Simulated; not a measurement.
# Ba3In2Br2O5, PBE: a self-consistent calculation at fixed positions

Program: an electronic-structure code (development build), plane waves with its own PAW datasets. The cell is strained, with displaced atoms. It was generated, and needn't be a real material.

## Input

Lengths are in Å, energies in eV and positions fractional. Keys for the starting density, mixing and convergence are left out.

```yaml
crystal:
  lattice:
    - [0.004398, 4.148479, -0.004656]
    - [4.137957, 0.004398, 0.00123]
    - [2.067441, 2.090586, -12.57935]
  atoms:
    - { symbol: Ba, position: [0.512871, 0.519635, 0.998212] }
    - { symbol: Ba, position: [0.340446, 0.350744, 0.31099] }
    - { symbol: Ba, position: [0.63802, 0.651611, 0.691474] }
    - { symbol: In, position: [0.078367, 0.065844, 0.831138] }
    - { symbol: In, position: [0.936713, 0.947177, 0.162443] }
    - { symbol: Br, position: [0.2232, 0.212483, 0.588231] }
    - { symbol: Br, position: [0.784152, 0.830537, 0.420222] }
    - { symbol: O, position: [0.556987, 0.064663, 0.829678] }
    - { symbol: O, position: [0.059486, 0.592755, 0.823231] }
    - { symbol: O, position: [0.436669, 0.896547, 0.190303] }
    - { symbol: O, position: [0.873497, 0.407462, 0.178538] }
    - { symbol: O, position: [0.98176, 0.985091, 0.00053] }
kpoints:
  mp_grid: { grid: [5, 5, 2], shift: [0.5, 0.0, 0.0] }
magnetization:
  spin_polarized: false
scf:
  occupations: { method: fermi_dirac }
  lower_state_search: "off"
hamiltonian:
  pseudopotentials: { kind: paw }
  xc: pbe
basis:
  ecutwfc: 420
```

## Result

- Free energy: -37459.1706 eV per cell, -3121.5975 eV per atom (its zero depends on the PAW datasets)
- Energy extrapolated to zero smearing: -37459.1706 eV per cell
- Valence electrons: 100
- k-points at the start of the run: 26
- Spin: not polarised

Electrons near each atom are the smooth valence density's integral over a sphere (radii in Å: Ba 1.40, In 1.40, Br 1.40, O 0.95). The spheres may overlap, only waves up to 11 Å⁻¹ are summed, and the values aren't ionic charges.

| Atom | Electrons |
|---|---|
| Ba 1 | 7.37 |
| Ba 2 | 7.49 |
| Ba 3 | 7.47 |
| In 4 | 11.97 |
| In 5 | 11.95 |
| Br 6 | 6.17 |
| Br 7 | 6.17 |
| O 8 | 5.72 |
| O 9 | 5.73 |
| O 10 | 5.71 |
| O 11 | 5.72 |
| O 12 | 5.69 |

Long-wave Fourier components of the smooth valence density, as its integral over the cell times exp(-iG·r), in electrons:

| h k l | d, Å | Re | Im |
|---|---|---|---|
| 0 0 1 | 12.578 | 19.8 | 0.32 |
| 0 0 2 | 6.289 | -17.3 | 0.60 |
| 0 0 3 | 4.192 | -18.4 | 0.83 |
| 1 0 1 | 4.095 | 13.7 | 2.24 |
| 1 0 0 | 4.092 | 10.7 | 1.41 |
| 0 1 0 | 4.083 | 14.3 | 1.19 |
| 0 1 1 | 4.083 | 9.63 | 1.19 |
| 1 0 2 | 3.722 | 4.98 | 1.34 |
| 1 0 -1 | 3.715 | 3.94 | 1.29 |
| 0 1 -1 | 3.712 | 6.61 | 1.48 |
| 0 1 2 | 3.710 | 1.54 | 1.70 |
| 1 0 3 | 3.204 | -7.72 | -3.58 |
| 1 0 -2 | 3.197 | -7.19 | 1.51 |
| 0 1 -2 | 3.197 | -5.48 | -0.57 |

This state isn't known to be the ground state.
